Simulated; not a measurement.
# Cu2Zr4Sb6, PBE: a self-consistent calculation at fixed positions

Program: an electronic-structure code (development build), plane waves with its own PAW datasets. The cell is strained, with displaced atoms. It was generated, and needn't be a real material.

## Input

Lengths are in Å, energies in eV and positions fractional. Keys for the starting density, mixing and convergence are left out.

```yaml
crystal:
  lattice:
    - [7.756217, -0.003339, 0.001854]
    - [-0.001669, 3.894344, -0.004068]
    - [0.002046, -0.008978, 8.582834]
  atoms:
    - { symbol: Cu, position: [0.973107, 0.015387, 0.982889] }
    - { symbol: Cu, position: [0.49562, 0.955155, 0.012602] }
    - { symbol: Zr, position: [0.990585, 0.529035, 0.726813] }
    - { symbol: Zr, position: [0.523362, 0.552841, 0.776613] }
    - { symbol: Zr, position: [0.216199, 0.046518, 0.282879] }
    - { symbol: Zr, position: [0.775824, 0.011291, 0.268979] }
    - { symbol: Sb, position: [0.248231, 0.495857, 0.024897] }
    - { symbol: Sb, position: [0.772413, 0.468937, 0.012392] }
    - { symbol: Sb, position: [0.043543, 0.548646, 0.375398] }
    - { symbol: Sb, position: [0.54136, 0.454184, 0.382334] }
    - { symbol: Sb, position: [0.26669, 0.979658, 0.606406] }
    - { symbol: Sb, position: [0.788452, 0.946799, 0.588576] }
kpoints:
  mp_grid: { grid: [3, 5, 2], shift: [0.0, 0.5, 0.0] }
magnetization:
  spin_polarized: false
scf:
  occupations: { method: methfessel_paxton, width: 0.0132 }
  lower_state_search: "off"
hamiltonian:
  pseudopotentials: { kind: paw }
  xc: pbe
basis:
  ecutwfc: 420
```

## Result

- Free energy: -68893.3784 eV per cell, -5741.1149 eV per atom (its zero depends on the PAW datasets)
- Energy extrapolated to zero smearing: -68893.3784 eV per cell
- Valence electrons: 176
- k-points at the start of the run: 16
- Spin: not polarised

Electrons near each atom are the smooth valence density's integral over a sphere (radii in Å: Cu 1.40, Zr 1.40, Sb 1.40). The spheres may overlap, only waves up to 11 Å⁻¹ are summed, and the values aren't ionic charges.

| Atom | Electrons |
|---|---|
| Cu 1 | 18.69 |
| Cu 2 | 18.53 |
| Zr 3 | 10.13 |
| Zr 4 | 9.98 |
| Zr 5 | 10.41 |
| Zr 6 | 10.23 |
| Sb 7 | 13.21 |
| Sb 8 | 13.39 |
| Sb 9 | 13.58 |
| Sb 10 | 13.19 |
| Sb 11 | 13.20 |
| Sb 12 | 13.40 |

Long-wave Fourier components of the smooth valence density, as its integral over the cell times exp(-iG·r), in electrons:

| h k l | d, Å | Re | Im |
|---|---|---|---|
| 0 0 1 | 8.583 | 17.9 | -5.90 |
| 1 0 0 | 7.756 | 7.69 | 4.17 |
| 1 0 1 | 5.756 | -5.08 | 2.94 |
| 1 0 -1 | 5.753 | -1.08 | 2.77 |
| 0 0 2 | 4.291 | 31.8 | 2.78 |
| 0 1 0 | 3.894 | 10.8 | 6.73 |
| 2 0 0 | 3.878 | 9.24 | 3.27 |
| 1 0 2 | 3.756 | -3.87 | 3.61 |
| 1 0 -2 | 3.754 | 0.39 | 2.13 |
| 0 1 -1 | 3.549 | 14.2 | -3.03 |
| 0 1 1 | 3.544 | -1.94 | -2.13 |
| 2 0 1 | 3.535 | 4.83 | 16.4 |
| 2 0 -1 | 3.534 | 26.1 | 3.98 |
| 1 -1 0 | 3.482 | 2.60 | 2.11 |

This state isn't known to be the ground state.
